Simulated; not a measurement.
# Pt2, a composed functional: a self-consistent calculation at fixed positions

Program: an electronic-structure code (development build), plane waves with its own PAW datasets. The system is an isolated atom, molecule or cluster in a periodic box.

## Input

Lengths are in Å, energies in eV and positions fractional. Keys for the starting density, mixing and convergence are left out.

```yaml
crystal:
  lattice:
    - [9.683612, 0.0, 0.0]
    - [0.0, 11.31017, 0.0]
    - [0.0, 0.0, 10.359339]
  atoms:
    - { symbol: Pt, position: [0.986, 0.587247, 0.961999] }
    - { symbol: Pt, position: [0.87463, 0.372651, 0.006444] }
kpoints:
  mp_grid: { grid: [1, 1, 1], shift: [0.0, 0.0, 0.0] }
magnetization:
  spin_polarized: false
scf:
  occupations: { method: fermi_dirac }
  lower_state_search: "off"
hamiltonian:
  pseudopotentials: { kind: paw }
  xc:
    exchange: { pbe: { weight: 1.0, kappa: 0.644, mu: 0.2671 } }
    correlation: pbesol
basis:
  ecutwfc: 420
```

## Result

- Free energy: -25197.0590 eV per cell, -12598.5295 eV per atom (its zero depends on the PAW datasets)
- Energy extrapolated to zero smearing: -25196.8033 eV per cell
- Valence electrons: 36
- k-points at the start of the run: 1
- Spin: not polarised

Electrons near each atom are the smooth valence density's integral over a sphere (radii in Å: Pt 1.40). The spheres may overlap, only waves up to 11 Å⁻¹ are summed, and the values aren't ionic charges.

| Atom | Electrons |
|---|---|
| Pt 1 | 16.49 |
| Pt 2 | 16.49 |

Long-wave Fourier components of the smooth valence density, as its integral over the cell times exp(-iG·r), in electrons:

| h k l | d, Å | Re | Im |
|---|---|---|---|
| 0 1 0 | 11.310 | -26.9 | -3.41 |
| 0 0 1 | 10.359 | 33.8 | 3.36 |
| 1 0 0 | 9.684 | 29.0 | 13.6 |
| 0 1 1 | 7.639 | -27.7 | -6.35 |
| 0 1 -1 | 7.639 | -22.8 | -0.61 |
| 1 1 0 | 7.356 | -14.6 | -9.25 |
| 1 -1 0 | 7.356 | -29.5 | -9.52 |
| 1 0 1 | 7.074 | 27.3 | 16.2 |
| 1 0 -1 | 7.074 | 27.1 | 9.55 |
| 1 1 1 | 5.998 | -15.8 | -12.3 |
| 1 1 -1 | 5.998 | -11.3 | -5.69 |
| 1 -1 1 | 5.998 | -25.6 | -11.2 |
| 1 -1 -1 | 5.998 | -30.0 | -6.48 |
| 0 2 0 | 5.655 | 6.90 | 1.78 |

This state isn't known to be the ground state.
